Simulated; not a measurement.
# AlS8Mo4, r2SCAN: a self-consistent calculation at fixed positions

Program: an electronic-structure code (development build), plane waves with its own PAW datasets. The cell is strained, with displaced atoms. It was generated, and needn't be a real material.

## Input

Lengths are in Å, energies in eV and positions fractional. Keys for the starting density, mixing and convergence are left out.

```yaml
crystal:
  lattice:
    - [0.01054, 4.73487, 4.697539]
    - [4.690329, 0.035572, 4.672507]
    - [4.716429, 4.735938, 0.009472]
  atoms:
    - { symbol: Al, position: [0.990667, 0.986386, 0.013575] }
    - { symbol: S, position: [0.61901, 0.645309, 0.633193] }
    - { symbol: S, position: [0.085449, 0.625427, 0.644276] }
    - { symbol: S, position: [0.641953, 0.642407, 0.08309] }
    - { symbol: S, position: [0.632763, 0.101052, 0.631558] }
    - { symbol: S, position: [0.115063, 0.136063, 0.14737] }
    - { symbol: S, position: [0.592169, 0.145502, 0.136863] }
    - { symbol: S, position: [0.132172, 0.133646, 0.598505] }
    - { symbol: S, position: [0.121238, 0.596331, 0.143377] }
    - { symbol: Mo, position: [0.390446, 0.40002, 0.403536] }
    - { symbol: Mo, position: [0.805217, 0.389049, 0.397174] }
    - { symbol: Mo, position: [0.388322, 0.397982, 0.814729] }
    - { symbol: Mo, position: [0.386555, 0.803442, 0.412317] }
kpoints:
  mp_grid: { grid: [4, 4, 4], shift: [0.5, 0.0, 0.0] }
magnetization:
  spin_polarized: false
scf:
  occupations: { method: cold, width: 0.0138 }
  lower_state_search: "off"
hamiltonian:
  pseudopotentials: { kind: paw }
  xc: r2scan
basis:
  ecutwfc: 500
```

## Result

- Free energy: -27668.4185 eV per cell, -2128.3399 eV per atom (its zero depends on the PAW datasets)
- Energy extrapolated to zero smearing: -27668.4184 eV per cell
- Valence electrons: 107
- k-points at the start of the run: 32
- Spin: not polarised

Electrons near each atom are the smooth valence density's integral over a sphere (radii in Å: Al 1.40, S 1.32, Mo 1.40). The spheres may overlap, only waves up to 11 Å⁻¹ are summed, and the values aren't ionic charges.

| Atom | Electrons |
|---|---|
| Al 1 | 2.83 |
| S 2 | 5.81 |
| S 3 | 5.81 |
| S 4 | 5.62 |
| S 5 | 5.87 |
| S 6 | 5.66 |
| S 7 | 5.65 |
| S 8 | 5.64 |
| S 9 | 5.70 |
| Mo 10 | 13.25 |
| Mo 11 | 13.30 |
| Mo 12 | 13.23 |
| Mo 13 | 13.24 |

Long-wave Fourier components of the smooth valence density, as the integral over the cell of the density times exp(-iG·r), in electrons:

| h k l | d, Å | Re | Im |
|---|---|---|---|
| 1 1 1 | 5.447 | -22.1 | 8.96 |
| 0 0 1 | 5.432 | -22.2 | -8.95 |
| 1 0 0 | 5.431 | -20.0 | -10.5 |
| 0 1 0 | 5.392 | -21.8 | -10.0 |
| 1 0 1 | 4.717 | 10.6 | -0.10 |
| 0 1 1 | 4.698 | 7.44 | -0.19 |
| 1 1 0 | 4.680 | 9.93 | 0.87 |
| 1 1 2 | 3.342 | 3.83 | -0.01 |
| 2 1 1 | 3.335 | 3.86 | -0.49 |
| 1 0 -1 | 3.321 | 3.30 | 2.44 |
| 1 -1 0 | 3.316 | 3.22 | 1.23 |
| 0 1 -1 | 3.310 | 4.17 | 0.12 |
| 1 2 1 | 3.310 | 3.82 | 1.05 |
| 2 1 2 | 2.853 | 6.40 | 10.7 |

This state isn't known to be the ground state.
